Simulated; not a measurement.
# Be2HgSe4, PBE: a self-consistent calculation at fixed positions

Program: an electronic-structure code (development build), plane waves with its own PAW datasets. The cell is a known structure type with other elements put in, at an estimated volume, with no exact symmetry. It was generated, and needn't be a real material.

## Input

Lengths are in Å, energies in eV and positions fractional. Keys for the starting density, mixing and convergence are left out.

```yaml
crystal:
  lattice:
    - [-0.01689164, 5.5277937, -0.03662214]
    - [5.49901922, -0.01689164, 0.06239251]
    - [2.68274156, 2.78968404, -5.25148357]
  atoms:
    - { symbol: Be, position: [0.465236, 0.505557, 0.978877] }
    - { symbol: Hg, position: [0.028732, 0.082471, 0.959502] }
    - { symbol: Be, position: [0.746055, 0.25813, 0.499883] }
    - { symbol: Se, position: [0.409067, 0.420522, 0.752236] }
    - { symbol: Se, position: [0.556558, 0.144362, 0.279863] }
    - { symbol: Se, position: [0.891244, 0.852012, 0.691457] }
    - { symbol: Se, position: [0.138623, 0.628277, 0.262179] }
kpoints:
  mp_grid: { grid: [4, 4, 4], shift: [0.5, 0.5, 0.0] }
magnetization:
  spin_polarized: false
scf:
  occupations: { method: gaussian, width: 0.0821 }
hamiltonian:
  pseudopotentials: { kind: paw }
  xc: pbe
basis:
  ecutwfc: 420
```

## Result

- Free energy: -35875.4493 eV per cell, -5125.0642 eV per atom (its zero depends on the PAW datasets)
- Energy extrapolated to zero smearing: -35875.4385 eV per cell
- Valence electrons: 88
- k-points at the start of the run: 32
- Spin: not polarised

Electrons near each atom are the smooth valence density's integral over a sphere (radii in Å: Be 1.31, Hg 1.40, Se 1.40). The spheres may overlap, only waves up to 11 Å⁻¹ are summed, and the values aren't ionic charges.

| Atom | Electrons |
|---|---|
| Be 1 | 2.42 |
| Hg 2 | 18.69 |
| Be 3 | 1.69 |
| Se 4 | 15.44 |
| Se 5 | 14.91 |
| Se 6 | 14.83 |
| Se 7 | 14.91 |

Long-wave Fourier components of the smooth valence density, as its integral over the cell times exp(-iG·r), in electrons:

| h k l | d, Å | Re | Im |
|---|---|---|---|
| 0 0 1 | 5.263 | 7.88 | 3.73 |
| 1 0 1 | 4.920 | 6.67 | -1.45 |
| 0 1 0 | 4.919 | 8.14 | -5.76 |
| 1 0 0 | 4.868 | 10.0 | -6.48 |
| 0 1 1 | 4.829 | 6.35 | -9.16 |
| 1 -1 0 | 3.910 | 15.5 | -2.79 |
| 1 1 1 | 3.886 | 15.6 | -5.61 |
| 1 -1 1 | 3.177 | 7.54 | 51.5 |
| 1 1 0 | 3.136 | 13.8 | 34.5 |
| 1 1 2 | 3.117 | 12.2 | -41.5 |
| 1 -1 -1 | 3.101 | 16.1 | -38.3 |
| 0 1 -1 | 2.988 | 8.69 | -7.78 |
| 1 0 2 | 2.980 | 21.3 | 1.10 |
| 1 0 -1 | 2.945 | 13.8 | -9.96 |

This state isn't known to be the ground state.
